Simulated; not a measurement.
# O6Ta, r2SCAN: a self-consistent calculation at fixed positions

Program: an electronic-structure code (development build), plane waves with its own PAW datasets. The system is an isolated atom, molecule or cluster in a periodic box.

## Input

Lengths are in Å, energies in eV and positions fractional. Keys for the starting density, mixing and convergence are left out.

```yaml
crystal:
  lattice:
    - [13.589301, 0.0, 0.0]
    - [0.0, 13.65538, 0.0]
    - [0.0, 0.0, 13.350879]
  atoms:
    - { symbol: O, position: [0.457529998, 0.638276526, 0.493935881] }
    - { symbol: O, position: [0.462094147, 0.469716636, 0.630026506] }
    - { symbol: Ta, position: [0.516128847, 0.515216437, 0.504295215] }
    - { symbol: O, position: [0.636517617, 0.53914036, 0.547322507] }
    - { symbol: O, position: [0.496356543, 0.361723474, 0.487565104] }
    - { symbol: O, position: [0.54912638, 0.488483938, 0.369973494] }
    - { symbol: O, position: [0.363482383, 0.48660915, 0.452534485] }
kpoints:
  mp_grid: { grid: [1, 1, 1], shift: [0.0, 0.0, 0.0] }
magnetization:
  spin_polarized: true
scf:
  occupations: { method: fermi_dirac }
hamiltonian:
  pseudopotentials: { kind: paw }
  xc: r2scan
basis:
  ecutwfc: 500
```

## Result

- Free energy: -13339.8058 eV per cell, -1905.6865 eV per atom (its zero depends on the PAW datasets)
- Energy extrapolated to zero smearing: -13339.7870 eV per cell
- Valence electrons: 49
- k-points at the start of the run: 1
- Spin: collinear
- Total spin moment of the cell: about 7.0 μB

Electrons near each atom are the smooth valence density's integral over a sphere (radii in Å: O 0.95, Ta 1.40). The spheres may overlap, only waves up to 11 Å⁻¹ are summed, and the values aren't ionic charges. The spin moments are the program's own, from other spheres that don't overlap.

| Atom | Electrons | Spin moment, μB |
|---|---|---|
| O 1 | 5.47 | 0.80 |
| O 2 | 5.36 | 1.12 |
| Ta 3 | 12.61 | -0.11 |
| O 4 | 5.60 | 0.56 |
| O 5 | 5.22 | 1.43 |
| O 6 | 5.41 | 1.02 |
| O 7 | 5.18 | 1.54 |

Long-wave Fourier components of the smooth valence density, as its integral over the cell times exp(-iG·r), in electrons:

| h k l | d, Å | Re | Im |
|---|---|---|---|
| 0 1 0 | 13.655 | -43.2 | 0.62 |
| 1 0 0 | 13.589 | -43.0 | -0.02 |
| 0 0 1 | 13.351 | -43.5 | -0.35 |
| 1 1 0 | 9.632 | 37.0 | -0.63 |
| 1 -1 0 | 9.632 | 38.2 | -0.35 |
| 0 1 1 | 9.546 | 37.7 | -0.84 |
| 0 1 -1 | 9.546 | 38.3 | -1.28 |
| 1 0 1 | 9.524 | 37.6 | 0.46 |
| 1 0 -1 | 9.524 | 38.4 | -0.12 |
| 1 1 1 | 7.811 | -31.9 | 0.23 |
| 1 1 -1 | 7.811 | -32.8 | 1.59 |
| 1 -1 1 | 7.811 | -33.1 | 0.16 |
| 1 -1 -1 | 7.811 | -33.6 | -0.65 |
| 0 2 0 | 6.828 | 30.0 | -0.95 |

This state isn't known to be the ground state.
